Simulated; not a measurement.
# Y4F4S4, PBE: a self-consistent calculation at fixed positions

Program: an electronic-structure code (development build), plane waves with its own PAW datasets. The cell is strained, with displaced atoms. It was generated, and needn't be a real material.

## Input

Lengths are in Å, energies in eV and positions fractional. Keys for the starting density, mixing and convergence are left out.

```yaml
crystal:
  lattice:
    - [3.918209, -0.0603, -0.021115]
    - [-2.011326, 3.497105, 0.043213]
    - [-0.086881, 0.155157, 16.550359]
  atoms:
    - { symbol: "Y", position: [0.323892, 0.675081, 0.2459] }
    - { symbol: "Y", position: [0.682279, 0.337651, 0.752292] }
    - { symbol: F, position: [0.30485, 0.655637, 0.738644] }
    - { symbol: F, position: [0.681046, 0.310367, 0.24931] }
    - { symbol: S, position: [0.316975, 0.677167, 0.100789] }
    - { symbol: S, position: [0.675263, 0.388196, 0.597099] }
    - { symbol: S, position: [0.258235, 0.634647, 0.417676] }
    - { symbol: S, position: [0.656652, 0.308187, 0.912046] }
    - { symbol: F, position: [0.966574, 0.017268, 0.253516] }
    - { symbol: F, position: [0.016114, 0.017717, 0.762693] }
    - { symbol: "Y", position: [0.994714, 0.975538, 0.00182] }
    - { symbol: "Y", position: [0.026944, 0.990925, 0.508121] }
kpoints:
  mp_grid: { grid: [5, 5, 1], shift: [0.5, 0.5, 0.0] }
magnetization:
  spin_polarized: false
scf:
  occupations: { method: fermi_dirac }
  lower_state_search: "off"
hamiltonian:
  pseudopotentials: { kind: paw }
  xc: pbe
basis:
  ecutwfc: 420
```

## Result

- Free energy: -22259.1191 eV per cell, -1854.9266 eV per atom (its zero depends on the PAW datasets)
- Energy extrapolated to zero smearing: -22259.1190 eV per cell
- Valence electrons: 96
- k-points at the start of the run: 13
- Spin: not polarised

Electrons near each atom are the smooth valence density's integral over a sphere (radii in Å: Y 1.40, F 0.96, S 1.32). The spheres may overlap, only waves up to 11 Å⁻¹ are summed, and the values aren't ionic charges.

| Atom | Electrons |
|---|---|
| Y 1 | 9.05 |
| Y 2 | 8.99 |
| F 3 | 6.78 |
| F 4 | 6.79 |
| S 5 | 5.51 |
| S 6 | 5.52 |
| S 7 | 5.43 |
| S 8 | 5.47 |
| F 9 | 6.79 |
| F 10 | 6.77 |
| Y 11 | 8.82 |
| Y 12 | 8.92 |

Long-wave Fourier components of the smooth valence density, as its integral over the cell times exp(-iG·r), in electrons:

| h k l | d, Å | Re | Im |
|---|---|---|---|
| 0 0 1 | 16.547 | 0.13 | 0.44 |
| 0 0 2 | 8.274 | -18.3 | -1.83 |
| 0 0 3 | 5.516 | -1.56 | 1.36 |
| 0 0 4 | 4.137 | 41.3 | -0.13 |
| 0 1 0 | 3.465 | 4.82 | -0.15 |
| 1 -1 0 | 3.455 | 1.55 | -0.97 |
| 0 1 1 | 3.404 | 8.10 | -1.84 |
| 1 -1 -1 | 3.394 | -8.58 | -1.56 |
| 0 1 -1 | 3.379 | -3.64 | 1.03 |
| 1 -1 1 | 3.370 | 8.17 | 2.92 |
| 1 0 0 | 3.366 | 8.95 | -0.89 |
| 0 0 5 | 3.309 | 0.82 | 0.24 |
| 1 0 1 | 3.299 | -4.93 | 1.89 |
| 1 0 -1 | 3.299 | 3.33 | 1.70 |

This state isn't known to be the ground state.
